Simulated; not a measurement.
# Lu4Si4Mn4, PBE: a self-consistent calculation at fixed positions

Program: an electronic-structure code (development build), plane waves with its own PAW datasets. The cell is strained, with displaced atoms. It was generated, and needn't be a real material.

## Input

Lengths are in Å, energies in eV and positions fractional. Keys for the starting density, mixing and convergence are left out.

```yaml
crystal:
  lattice:
    - [6.735095, 0.002535, -0.012599]
    - [0.001473, 3.913071, 0.008254]
    - [-0.014481, 0.01633, 7.744859]
  atoms:
    - { symbol: Lu, position: [0.975454, 0.234022, 0.690491] }
    - { symbol: Lu, position: [0.470246, 0.792854, 0.171681] }
    - { symbol: Lu, position: [0.50815, 0.242598, 0.806582] }
    - { symbol: Lu, position: [0.939334, 0.777083, 0.319571] }
    - { symbol: Si, position: [0.32117, 0.260307, 0.36588] }
    - { symbol: Si, position: [0.258074, 0.717275, 0.886641] }
    - { symbol: Si, position: [0.801039, 0.292859, 0.152606] }
    - { symbol: Si, position: [0.681736, 0.799953, 0.640501] }
    - { symbol: Mn, position: [0.137731, 0.29002, 0.034286] }
    - { symbol: Mn, position: [0.368055, 0.734853, 0.535092] }
    - { symbol: Mn, position: [0.688912, 0.292616, 0.440168] }
    - { symbol: Mn, position: [0.897526, 0.686868, 0.907928] }
kpoints:
  mp_grid: { grid: [3, 5, 3], shift: [0.0, 0.0, 0.5] }
magnetization:
  spin_polarized: false
scf:
  occupations: { method: fermi_dirac }
  lower_state_search: "off"
hamiltonian:
  pseudopotentials: { kind: paw }
  xc: pbe
basis:
  ecutwfc: 420
```

## Result

- Free energy: -77069.6045 eV per cell, -6422.4670 eV per atom (its zero depends on the PAW datasets)
- Energy extrapolated to zero smearing: -77069.3418 eV per cell
- Valence electrons: 176
- k-points at the start of the run: 23
- Spin: not polarised

Electrons near each atom are the smooth valence density's integral over a sphere (radii in Å: Lu 1.40, Si 1.40, Mn 1.40). The spheres may overlap, only waves up to 11 Å⁻¹ are summed, and the values aren't ionic charges.

| Atom | Electrons |
|---|---|
| Lu 1 | 23.15 |
| Lu 2 | 23.08 |
| Lu 3 | 23.18 |
| Lu 4 | 23.15 |
| Si 5 | 3.58 |
| Si 6 | 3.84 |
| Si 7 | 3.73 |
| Si 8 | 3.90 |
| Mn 9 | 14.77 |
| Mn 10 | 14.71 |
| Mn 11 | 14.84 |
| Mn 12 | 14.71 |

Long-wave Fourier components of the smooth valence density, as the integral over the cell of the density times exp(-iG·r), in electrons:

| h k l | d, Å | Re | Im |
|---|---|---|---|
| 0 0 1 | 7.745 | -0.46 | 4.04 |
| 1 0 0 | 6.735 | 2.17 | 9.24 |
| 1 0 -1 | 5.092 | -1.47 | -14.9 |
| 1 0 1 | 5.073 | -1.69 | -8.51 |
| 0 1 0 | 3.913 | -1.02 | -1.12 |
| 0 0 2 | 3.872 | -18.4 | 7.40 |
| 0 1 1 | 3.498 | 45.3 | -6.40 |
| 0 1 -1 | 3.487 | -50.8 | 3.60 |
| 1 1 0 | 3.385 | -0.38 | -4.53 |
| 1 -1 0 | 3.382 | -9.02 | 1.78 |
| 2 0 0 | 3.368 | 53.8 | 27.4 |
| 1 0 -2 | 3.362 | 21.4 | -19.9 |
| 1 0 2 | 3.352 | -21.6 | -2.34 |
| 1 -1 -1 | 3.106 | 9.75 | 1.68 |

This state isn't known to be the ground state. Spin polarisation was switched off, and a magnetic state may lie much lower.
